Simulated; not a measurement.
# Pd5I2Al, r2SCAN: a self-consistent calculation at fixed positions

Program: an electronic-structure code (development build), plane waves with its own PAW datasets. The cell is strained, with displaced atoms. It was generated, and needn't be a real material.

## Input

Lengths are in Å, energies in eV and positions fractional. Keys for the starting density, mixing and convergence are left out.

```yaml
crystal:
  lattice:
    - [0.01031, 4.123442, 0.032232]
    - [4.003106, 0.01031, 0.020794]
    - [1.956523, 1.989085, -9.720439]
  atoms:
    - { symbol: Pd, position: [0.996633, 0.961179, 0.000961] }
    - { symbol: I, position: [0.220286, 0.179448, 0.640193] }
    - { symbol: I, position: [0.810575, 0.792938, 0.357535] }
    - { symbol: Pd, position: [0.604115, 0.076962, 0.809188] }
    - { symbol: Pd, position: [0.084806, 0.575127, 0.827382] }
    - { symbol: Pd, position: [0.432644, 0.89555, 0.174939] }
    - { symbol: Pd, position: [0.920332, 0.414281, 0.179789] }
    - { symbol: Al, position: [0.472062, 0.508607, 0.9971] }
kpoints:
  mp_grid: { grid: [5, 5, 2], shift: [0.5, 0.5, 0.0] }
magnetization:
  spin_polarized: false
scf:
  occupations: { method: fermi_dirac }
  lower_state_search: "off"
hamiltonian:
  pseudopotentials: { kind: paw }
  xc: r2scan
basis:
  ecutwfc: 500
```

## Result

- Free energy: -50528.1591 eV per cell, -6316.0199 eV per atom (its zero depends on the PAW datasets)
- Energy extrapolated to zero smearing: -50528.1071 eV per cell
- Valence electrons: 127
- k-points at the start of the run: 26
- Spin: not polarised

Electrons near each atom are the smooth valence density's integral over a sphere (radii in Å: Pd 1.40, I 1.40, Al 1.40). The spheres may overlap, only waves up to 11 Å⁻¹ are summed, and the values aren't ionic charges.

| Atom | Electrons |
|---|---|
| Pd 1 | 17.54 |
| I 2 | 15.20 |
| I 3 | 15.20 |
| Pd 4 | 17.45 |
| Pd 5 | 17.48 |
| Pd 6 | 17.46 |
| Pd 7 | 17.50 |
| Al 8 | 2.21 |

Long-wave Fourier components of the smooth valence density, as its integral over the cell times exp(-iG·r), in electrons:

| h k l | d, Å | Re | Im |
|---|---|---|---|
| 0 0 1 | 9.746 | 29.0 | 0.15 |
| 0 0 2 | 4.873 | -26.9 | -1.39 |
| 1 0 0 | 4.047 | 20.2 | 1.77 |
| 1 0 1 | 4.021 | 27.1 | -0.68 |
| 0 1 0 | 3.929 | 19.8 | 5.39 |
| 0 1 1 | 3.913 | 24.7 | 7.36 |
| 1 0 -1 | 3.506 | -7.01 | 1.89 |
| 1 0 2 | 3.457 | -8.58 | 1.91 |
| 0 1 -1 | 3.424 | -12.2 | 1.48 |
| 0 1 2 | 3.393 | -10.5 | -0.02 |
| 0 0 3 | 3.249 | -15.5 | -1.66 |
| 1 1 1 | 2.879 | -14.9 | 2.55 |
| 1 -1 0 | 2.865 | -14.2 | -0.28 |
| 1 0 -2 | 2.855 | 28.2 | -6.76 |

This state isn't known to be the ground state.
